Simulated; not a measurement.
# SbCl6Rb2, r2SCAN: a self-consistent calculation at fixed positions

Program: an electronic-structure code (development build), plane waves with its own PAW datasets. The cell matches entry 1518096 of the Crystallography Open Database, at 1.034 times its volume per atom.

## Input

Lengths are in Å, energies in eV and positions fractional. Keys for the starting density, mixing and convergence are left out.

```yaml
crystal:
  lattice:
    - [0.0, 5.127608, 5.127608]
    - [5.127608, 0.0, 5.127608]
    - [5.127608, 5.127608, 0.0]
  atoms:
    - { symbol: Sb, position: [0.0, 0.0, 0.0] }
    - { symbol: Cl, position: [0.7603, 0.2397, 0.2397] }
    - { symbol: Cl, position: [0.2397, 0.7603, 0.2397] }
    - { symbol: Cl, position: [0.2397, 0.7603, 0.7603] }
    - { symbol: Cl, position: [0.7603, 0.2397, 0.7603] }
    - { symbol: Cl, position: [0.2397, 0.2397, 0.7603] }
    - { symbol: Cl, position: [0.7603, 0.7603, 0.2397] }
    - { symbol: Rb, position: [0.25, 0.25, 0.25] }
    - { symbol: Rb, position: [0.75, 0.75, 0.75] }
kpoints:
  mp_grid: { grid: [3, 3, 3], shift: [0.0, 0.0, 0.0] }
magnetization:
  spin_polarized: false
scf:
  occupations: { method: fermi_dirac, width: 0.1452 }
  lower_state_search: "off"
hamiltonian:
  pseudopotentials: { kind: paw }
  xc: r2scan
basis:
  ecutwfc: 500
```

## Result

- Free energy: -19570.3745 eV per cell, -2174.4861 eV per atom (its zero depends on the PAW datasets)
- Energy extrapolated to zero smearing: -19570.2932 eV per cell
- Valence electrons: 75
- k-points at the start of the run: 4
- Spin: not polarised

Electrons near each atom are the smooth valence density's integral over a sphere (radii in Å: Sb 1.40, Cl 1.28, Rb 1.40). The spheres may overlap, only waves up to 11 Å⁻¹ are summed, and the values aren't ionic charges.

| Atom | Electrons |
|---|---|
| Sb 1 | 13.09 |
| Cl 2 | 6.23 |
| Cl 3 | 6.23 |
| Cl 4 | 6.23 |
| Cl 5 | 6.23 |
| Cl 6 | 6.23 |
| Cl 7 | 6.23 |
| Rb 8 | 7.44 |
| Rb 9 | 7.44 |

Long-wave Fourier components of the smooth valence density, as the integral over the cell of the density times exp(-iG·r), in electrons:

| h k l | d, Å | Re | Im |
|---|---|---|---|
| 0 0 1 | 5.921 | 14.8 | 0.00 |
| 0 1 0 | 5.921 | 14.8 | 0.00 |
| 1 0 0 | 5.921 | 14.8 | 0.00 |
| 1 1 1 | 5.921 | 14.8 | 0.00 |
| 0 1 1 | 5.128 | 10.1 | 0.00 |
| 1 0 1 | 5.128 | 10.1 | 0.00 |
| 1 1 0 | 5.128 | 10.1 | 0.00 |
| 0 1 -1 | 3.626 | 11.5 | 0.00 |
| 1 0 -1 | 3.626 | 11.5 | 0.00 |
| 1 1 2 | 3.626 | 11.5 | 0.00 |
| 1 2 1 | 3.626 | 11.5 | 0.00 |
| 1 -1 0 | 3.626 | 11.5 | 0.00 |
| 2 1 1 | 3.626 | 11.5 | 0.00 |
| 0 1 2 | 3.092 | 8.45 | 0.00 |

This state isn't known to be the ground state.
